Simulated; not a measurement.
# Ru12Hf4, a composed functional: a self-consistent calculation at fixed positions

Program: an electronic-structure code (development build), plane waves with its own PAW datasets. The cell is a slab in vacuum. It was generated, and needn't be a real material.

## Input

Lengths are in Å, energies in eV and positions fractional. Keys for the starting density, mixing and convergence are left out.

```yaml
crystal:
  lattice:
    - [3.897876, 0.0, 0.0]
    - [0.037407, -3.894109, 0.0]
    - [0.0, 0.0, 30.69698055]
  atoms:
    - { symbol: Ru, position: [0.472851, 0.962054, 0.2769002] }
    - { symbol: Ru, position: [0.487112, 0.061538, 0.41150244] }
    - { symbol: Ru, position: [0.468071, 0.999888, 0.53350905] }
    - { symbol: Ru, position: [0.479533, 0.046236, 0.65405148] }
    - { symbol: Ru, position: [0.02439, 0.529271, 0.27758406] }
    - { symbol: Ru, position: [0.992966, 0.464877, 0.40578966] }
    - { symbol: Ru, position: [0.000771, 0.544621, 0.53298647] }
    - { symbol: Ru, position: [0.041229, 0.499273, 0.65544134] }
    - { symbol: Ru, position: [0.465322, 0.483777, 0.3448164] }
    - { symbol: Ru, position: [0.461065, 0.465068, 0.46335074] }
    - { symbol: Ru, position: [0.497704, 0.505582, 0.59707622] }
    - { symbol: Ru, position: [0.489837, 0.506145, 0.72076045] }
    - { symbol: Hf, position: [0.002016, 0.053997, 0.34525834] }
    - { symbol: Hf, position: [0.969816, 0.990849, 0.46887695] }
    - { symbol: Hf, position: [0.950947, 0.995645, 0.59063215] }
    - { symbol: Hf, position: [0.999782, 0.01174, 0.7230998] }
kpoints:
  mp_grid: { grid: [5, 5, 1], shift: [0.0, 0.0, 0.0] }
magnetization:
  spin_polarized: false
scf:
  occupations: { method: fermi_dirac, width: 0.0368 }
  lower_state_search: "off"
hamiltonian:
  pseudopotentials: { kind: paw }
  xc: { exchange: r2scan, correlation: pbesol }
efield:
  axis: 3
  dipole_correction: true
basis:
  ecutwfc: 500
```

## Result

- Free energy: -133754.6872 eV per cell, -8359.6679 eV per atom (its zero depends on the PAW datasets)
- Energy extrapolated to zero smearing: -133754.6451 eV per cell
- Valence electrons: 296
- k-points at the start of the run: 13
- Spin: not polarised

Electrons near each atom are the smooth valence density's integral over a sphere (radii in Å: Ru 1.40, Hf 1.40). The spheres may overlap, only waves up to 11 Å⁻¹ are summed, and the values aren't ionic charges.

| Atom | Electrons |
|---|---|
| Ru 1 | 15.05 |
| Ru 2 | 15.82 |
| Ru 3 | 15.48 |
| Ru 4 | 15.47 |
| Ru 5 | 15.07 |
| Ru 6 | 15.71 |
| Ru 7 | 15.50 |
| Ru 8 | 15.45 |
| Ru 9 | 15.45 |
| Ru 10 | 15.69 |
| Ru 11 | 15.57 |
| Ru 12 | 15.21 |
| Hf 13 | 24.43 |
| Hf 14 | 24.46 |
| Hf 15 | 24.58 |
| Hf 16 | 23.97 |

Long-wave Fourier components of the smooth valence density, as its integral over the cell times exp(-iG·r), in electrons:

| h k l | d, Å | Re | Im |
|---|---|---|---|
| 0 0 1 | 30.697 | -188 | 5.26 |
| 0 0 2 | 15.348 | 0.46 | 0.21 |
| 0 0 3 | 10.232 | 58.7 | -6.53 |
| 0 0 4 | 7.674 | 1.81 | 0.82 |
| 0 0 5 | 6.139 | -29.3 | 7.34 |
| 0 0 6 | 5.116 | -14.0 | 1.32 |
| 0 0 7 | 4.385 | 33.1 | -23.3 |
| 1 0 0 | 3.898 | 32.8 | -7.80 |
| 0 1 0 | 3.894 | 31.7 | -11.6 |
| 1 0 1 | 3.867 | -25.3 | 4.39 |
| 1 0 -1 | 3.867 | -16.4 | -1.17 |
| 0 1 1 | 3.863 | -24.4 | 14.3 |
| 0 1 -1 | 3.863 | -17.9 | 3.62 |
| 0 0 8 | 3.837 | 4.34 | 33.2 |

This state isn't known to be the ground state.
